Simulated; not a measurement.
# Br2O2Tb2, PBE: a self-consistent calculation at fixed positions

Program: an electronic-structure code (development build), plane waves with its own PAW datasets. The cell is a known structure type with other elements put in, at an estimated volume. It was generated, and needn't be a real material.

## Input

Lengths are in Å, energies in eV and positions fractional. Keys for the starting density, mixing and convergence are left out.

```yaml
crystal:
  lattice:
    - [3.900451, 0.0, 0.0]
    - [0.0, 3.900451, 0.0]
    - [0.0, 0.0, 7.814743]
  atoms:
    - { symbol: Br, position: [0.5, 0.0, 0.655] }
    - { symbol: Br, position: [0.0, 0.5, 0.345] }
    - { symbol: O, position: [0.0, 0.0, 0.0] }
    - { symbol: O, position: [0.5, 0.5, 0.0] }
    - { symbol: Tb, position: [0.5, 0.0, 0.1464] }
    - { symbol: Tb, position: [0.0, 0.5, 0.8536] }
kpoints:
  mp_grid: { grid: [5, 5, 3], shift: [0.0, 0.0, 0.0] }
magnetization:
  spin_polarized: false
scf:
  occupations: { method: methfessel_paxton, width: 0.0262 }
  lower_state_search: "off"
hamiltonian:
  pseudopotentials: { kind: paw }
  xc: pbe
basis:
  ecutwfc: 420
```

## Result

- Free energy: -26588.6329 eV per cell, -4431.4388 eV per atom (its zero depends on the PAW datasets)
- Energy extrapolated to zero smearing: -26588.6325 eV per cell
- Valence electrons: 64
- k-points at the start of the run: 12
- Spin: not polarised

Electrons near each atom are the smooth valence density's integral over a sphere (radii in Å: Br 1.40, O 0.95, Tb 1.40). The spheres may overlap, only waves up to 11 Å⁻¹ are summed, and the values aren't ionic charges.

| Atom | Electrons |
|---|---|
| Br 1 | 6.11 |
| Br 2 | 6.11 |
| O 3 | 5.70 |
| O 4 | 5.70 |
| Tb 5 | 16.94 |
| Tb 6 | 16.94 |

Long-wave Fourier components of the smooth valence density, as its integral over the cell times exp(-iG·r), in electrons:

| h k l | d, Å | Re | Im |
|---|---|---|---|
| 0 0 1 | 7.815 | 25.6 | 0.00 |
| 0 1 1 | 3.490 | 0.00 | -14.3 |
| 0 1 -1 | 3.490 | 0.00 | 14.3 |
| 1 0 1 | 3.490 | 0.00 | 14.3 |
| 1 0 -1 | 3.490 | 0.00 | -14.3 |
| 0 1 2 | 2.760 | 0.00 | -25.5 |
| 0 1 -2 | 2.760 | 0.00 | 25.5 |
| 1 0 2 | 2.760 | 0.00 | 25.5 |
| 1 0 -2 | 2.760 | 0.00 | -25.5 |
| 1 1 0 | 2.758 | -17.9 | 0.00 |
| 1 -1 0 | 2.758 | -17.9 | 0.00 |
| 0 0 3 | 2.605 | -7.08 | 0.00 |
| 1 1 1 | 2.601 | -2.03 | 0.00 |
| 1 1 -1 | 2.601 | -2.03 | 0.00 |

A later search on this cell and these settings reached a state 9.1 meV per atom lower, so the state above isn't the ground state.
